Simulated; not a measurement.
# TiF3Tl, PBE: a self-consistent calculation at fixed positions

Program: an electronic-structure code (development build), plane waves with its own PAW datasets. The cell is a known structure type with other elements put in, at an estimated volume. It was generated, and needn't be a real material.

## Input

Lengths are in Å, energies in eV and positions fractional. Keys for the starting density, mixing and convergence are left out.

```yaml
crystal:
  lattice:
    - [4.32068981, 0.0, 0.0]
    - [0.0, 4.32068981, 0.0]
    - [0.0, 0.0, 4.32068981]
  atoms:
    - { symbol: Ti, position: [0.0, 0.0, 0.0], spin: -0.05 }
    - { symbol: F, position: [0.5, 0.0, 0.0] }
    - { symbol: F, position: [0.0, 0.5, 0.0] }
    - { symbol: F, position: [0.0, 0.0, 0.5] }
    - { symbol: Tl, position: [0.5, 0.5, 0.5] }
kpoints:
  mp_grid: { grid: [4, 4, 4], shift: [0.5, 0.5, 0.5] }
magnetization:
  spin_polarized: true
scf:
  occupations: { method: fermi_dirac }
hamiltonian:
  pseudopotentials: { kind: paw }
  xc: pbe
basis:
  ecutwfc: 420
```

## Result

- Free energy: -16372.4640 eV per cell, -3274.4928 eV per atom (its zero depends on the PAW datasets)
- Valence electrons: 46
- Spin: collinear
- Total spin moment of the cell: about -2.0 μB

Electrons near each atom are the smooth valence density's integral over a sphere (radii in Å: Ti 1.40, F 0.96, Tl 1.40). The spheres may overlap, only waves up to 11 Å⁻¹ are summed, and the values aren't ionic charges. The spin moments are the program's own, from other spheres that don't overlap.

| Atom | Electrons | Spin moment, μB |
|---|---|---|
| Ti 1 | 10.85 | -1.31 |
| F 2 | 6.69 | -0.02 |
| F 3 | 6.69 | -0.02 |
| F 4 | 6.69 | -0.02 |
| Tl 5 | 11.11 | -0.03 |

Long-wave Fourier components of the smooth valence density, as its integral over the cell times exp(-iG·r), in electrons:

| h k l | d, Å | Re | Im |
|---|---|---|---|
| 0 0 1 | 4.321 | 6.08 | 0.00 |
| 0 1 0 | 4.321 | 6.08 | 0.00 |
| 1 0 0 | 4.321 | 6.08 | 0.00 |
| 0 1 1 | 3.055 | 8.91 | 0.00 |
| 0 1 -1 | 3.055 | 8.91 | 0.00 |
| 1 0 1 | 3.055 | 8.91 | 0.00 |
| 1 0 -1 | 3.055 | 8.91 | 0.00 |
| 1 1 0 | 3.055 | 8.91 | 0.00 |
| 1 -1 0 | 3.055 | 8.91 | 0.00 |
| 1 1 1 | 2.495 | -13.9 | 0.00 |
| 1 1 -1 | 2.495 | -13.9 | 0.00 |
| 1 -1 1 | 2.495 | -13.9 | 0.00 |
| 1 -1 -1 | 2.495 | -13.9 | 0.00 |
| 0 0 2 | 2.160 | 22.8 | 0.00 |

This state isn't known to be the ground state.
